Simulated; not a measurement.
# Rh6Zn2, a composed functional: a self-consistent calculation at fixed positions

Program: an electronic-structure code (development build), plane waves with its own PAW datasets. The cell is a known structure type with other elements put in, then strained and with its atoms displaced. It was generated, and needn't be a real material.

## Input

Lengths are in Å, energies in eV and positions fractional. Keys for the starting density, mixing and convergence are left out.

```yaml
crystal:
  lattice:
    - [-0.008029, 0.066863, 5.933739]
    - [4.662766, -3.523197, 2.92228]
    - [4.443696, 3.202488, -2.935211]
  atoms:
    - { symbol: Rh, position: [0.395233, 0.071376, 0.488129] }
    - { symbol: Rh, position: [0.970909, 0.032581, 0.499437] }
    - { symbol: Rh, position: [0.480971, 0.47177, 0.940805] }
    - { symbol: Rh, position: [0.019521, 0.522364, 0.000132] }
    - { symbol: Zn, position: [0.523267, 0.017379, 0.03912] }
    - { symbol: Rh, position: [0.572772, 0.431398, 0.544538] }
    - { symbol: Rh, position: [0.910743, 0.528696, 0.50159] }
    - { symbol: Zn, position: [0.957313, 0.022301, 0.999953] }
kpoints:
  mp_grid: { grid: [4, 3, 4], shift: [0.0, 0.5, 0.5] }
magnetization:
  spin_polarized: false
scf:
  occupations: { method: fermi_dirac }
  lower_state_search: "off"
hamiltonian:
  pseudopotentials: { kind: paw }
  xc: { exchange: r2scan, correlation: pbesol }
basis:
  ecutwfc: 500
```

## Result

- Free energy: -45189.8532 eV per cell, -5648.7317 eV per atom (its zero depends on the PAW datasets)
- Energy extrapolated to zero smearing: -45189.5708 eV per cell
- Valence electrons: 126
- k-points at the start of the run: 24
- Spin: not polarised

Electrons near each atom are the smooth valence density's integral over a sphere (radii in Å: Rh 1.40, Zn 1.40). The spheres may overlap, only waves up to 11 Å⁻¹ are summed, and the values aren't ionic charges.

| Atom | Electrons |
|---|---|
| Rh 1 | 15.80 |
| Rh 2 | 15.82 |
| Rh 3 | 15.79 |
| Rh 4 | 15.75 |
| Zn 5 | 10.83 |
| Rh 6 | 15.90 |
| Rh 7 | 15.82 |
| Zn 8 | 10.85 |

Long-wave Fourier components of the smooth valence density, as its integral over the cell times exp(-iG·r), in electrons:

| h k l | d, Å | Re | Im |
|---|---|---|---|
| 0 1 0 | 5.622 | -8.23 | -16.1 |
| 0 0 1 | 5.264 | -8.72 | 5.72 |
| 1 0 -1 | 4.972 | -0.07 | -1.36 |
| 1 1 0 | 4.965 | 1.42 | 2.87 |
| 0 1 1 | 4.545 | -5.24 | -2.92 |
| 1 0 0 | 4.515 | 1.71 | 8.26 |
| 1 1 -1 | 4.416 | -0.33 | 7.87 |
| 0 1 -1 | 3.389 | -6.68 | 17.9 |
| 1 -1 -1 | 3.281 | -7.40 | 16.6 |
| 1 2 0 | 3.238 | 1.68 | -8.71 |
| 1 1 1 | 3.131 | -1.69 | 25.7 |
| 1 0 -2 | 3.101 | 1.67 | 5.98 |
| 2 1 -1 | 2.966 | -5.85 | 2.70 |
| 1 -1 0 | 2.877 | 3.11 | -17.4 |

This state isn't known to be the ground state.
